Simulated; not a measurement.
# TeS2, BLYP: a self-consistent calculation at fixed positions

Program: an electronic-structure code (development build), plane waves with its own PAW datasets. The system is an isolated atom, molecule or cluster in a periodic box.

## Input

Lengths are in Å, energies in eV and positions fractional. Keys for the starting density, mixing and convergence are left out.

```yaml
crystal:
  lattice:
    - [11.526801, 0.0, 0.0]
    - [0.0, 11.526801, 0.0]
    - [0.0, 0.0, 11.526801]
  atoms:
    - { symbol: Te, position: [0.5, 0.5, 0.5] }
    - { symbol: S, position: [0.5, 0.322985702, 0.400192645] }
    - { symbol: S, position: [0.346701123, 0.588507149, 0.400192645] }
kpoints:
  mp_grid: { grid: [1, 1, 1], shift: [0.0, 0.0, 0.0] }
magnetization:
  spin_polarized: false
scf:
  occupations: { method: fermi_dirac }
  lower_state_search: "off"
hamiltonian:
  pseudopotentials: { kind: paw }
  xc: blyp
basis:
  ecutwfc: 420
```

## Result

- Free energy: -8809.3451 eV per cell, -2936.4484 eV per atom (its zero depends on the PAW datasets)
- Energy extrapolated to zero smearing: -8809.3121 eV per cell
- Valence electrons: 28
- k-points at the start of the run: 1
- Spin: not polarised

Electrons near each atom are the smooth valence density's integral over a sphere (radii in Å: Te 1.40, S 1.32). The spheres may overlap, only waves up to 11 Å⁻¹ are summed, and the values aren't ionic charges.

| Atom | Electrons |
|---|---|
| Te 1 | 14.03 |
| S 2 | 5.10 |
| S 3 | 5.10 |

Long-wave Fourier components of the smooth valence density, as its integral over the cell times exp(-iG·r), in electrons:

| h k l | d, Å | Re | Im |
|---|---|---|---|
| 0 0 1 | 11.527 | -24.4 | -6.82 |
| 0 1 0 | 11.527 | -22.5 | -2.17 |
| 1 0 0 | 11.527 | -24.1 | -4.79 |
| 0 1 1 | 8.151 | 18.9 | 5.83 |
| 0 1 -1 | 8.151 | 21.3 | -2.54 |
| 1 0 1 | 8.151 | 18.7 | 8.70 |
| 1 0 -1 | 8.151 | 24.0 | -1.41 |
| 1 1 0 | 8.151 | 21.8 | 7.07 |
| 1 -1 0 | 8.151 | 17.1 | 0.59 |
| 1 1 1 | 6.655 | -15.6 | -9.52 |
| 1 1 -1 | 6.655 | -23.4 | -1.28 |
| 1 -1 1 | 6.655 | -15.4 | -2.02 |
| 1 -1 -1 | 6.655 | -16.1 | 1.13 |
| 0 0 2 | 5.763 | 16.4 | 9.20 |

This state isn't known to be the ground state.
